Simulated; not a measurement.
# LuMn6Ge6, PBE: a self-consistent calculation at fixed positions

Program: an electronic-structure code (development build), plane waves with its own PAW datasets. The cell matches entry 1006096 of the Crystallography Open Database, at 0.995 times its volume per atom.

## Input

Lengths are in Å, energies in eV and positions fractional. Keys for the starting density, mixing and convergence are left out.

```yaml
crystal:
  lattice:
    - [2.599814, 4.503005, 0.0]
    - [-2.599814, 4.503005, 0.0]
    - [0.0, 0.0, 8.116055]
  atoms:
    - { symbol: Lu, position: [0.0, 0.0, 0.0] }
    - { symbol: Mn, position: [0.5, 0.5, 0.248] }
    - { symbol: Mn, position: [0.5, 0.0, 0.248] }
    - { symbol: Mn, position: [0.0, 0.5, 0.248] }
    - { symbol: Mn, position: [0.0, 0.5, 0.752] }
    - { symbol: Mn, position: [0.5, 0.0, 0.752] }
    - { symbol: Mn, position: [0.5, 0.5, 0.752] }
    - { symbol: Ge, position: [0.3333, 0.3334, 0.5] }
    - { symbol: Ge, position: [0.6666, 0.6667, 0.5] }
    - { symbol: Ge, position: [0.3333, 0.3334, 0.0] }
    - { symbol: Ge, position: [0.6666, 0.6667, 0.0] }
    - { symbol: Ge, position: [0.0, 0.0, 0.344] }
    - { symbol: Ge, position: [0.0, 0.0, 0.656] }
kpoints:
  mp_grid: { grid: [4, 4, 3], shift: [0.0, 0.0, 0.0] }
magnetization:
  spin_polarized: false
scf:
  occupations: { method: fermi_dirac }
  lower_state_search: "off"
hamiltonian:
  pseudopotentials: { kind: paw }
  xc: pbe
basis:
  ecutwfc: 420
```

## Result

- Free energy: -63897.5551 eV per cell, -4915.1965 eV per atom (its zero depends on the PAW datasets)
- Energy extrapolated to zero smearing: -63897.2048 eV per cell
- Valence electrons: 199
- k-points at the start of the run: 14
- Spin: not polarised

Electrons near each atom are the smooth valence density's integral over a sphere (radii in Å: Lu 1.40, Mn 1.40, Ge 1.40). The spheres may overlap, only waves up to 11 Å⁻¹ are summed, and the values aren't ionic charges.

| Atom | Electrons |
|---|---|
| Lu 1 | 22.97 |
| Mn 2 | 14.82 |
| Mn 3 | 14.82 |
| Mn 4 | 14.82 |
| Mn 5 | 14.82 |
| Mn 6 | 14.82 |
| Mn 7 | 14.82 |
| Ge 8 | 13.11 |
| Ge 9 | 13.11 |
| Ge 10 | 13.31 |
| Ge 11 | 13.31 |
| Ge 12 | 13.04 |
| Ge 13 | 13.04 |

Long-wave Fourier components of the smooth valence density, as its integral over the cell times exp(-iG·r), in electrons:

| h k l | d, Å | Re | Im |
|---|---|---|---|
| 0 0 1 | 8.116 | 9.89 | 0.00 |
| 0 1 0 | 4.503 | -4.53 | 0.01 |
| 1 0 0 | 4.503 | -4.53 | -0.01 |
| 1 1 0 | 4.503 | -4.52 | 0.00 |
| 0 0 2 | 4.058 | -16.8 | 0.00 |
| 0 1 1 | 3.938 | 7.03 | 0.00 |
| 0 1 -1 | 3.938 | 7.03 | 0.00 |
| 1 0 1 | 3.938 | 7.03 | 0.00 |
| 1 0 -1 | 3.938 | 7.03 | 0.00 |
| 1 1 1 | 3.938 | 7.03 | 0.00 |
| 1 1 -1 | 3.938 | 7.03 | 0.00 |
| 0 1 2 | 3.014 | 11.4 | 0.01 |
| 0 1 -2 | 3.014 | 11.4 | 0.01 |
| 1 0 2 | 3.014 | 11.4 | -0.01 |

This state isn't known to be the ground state.
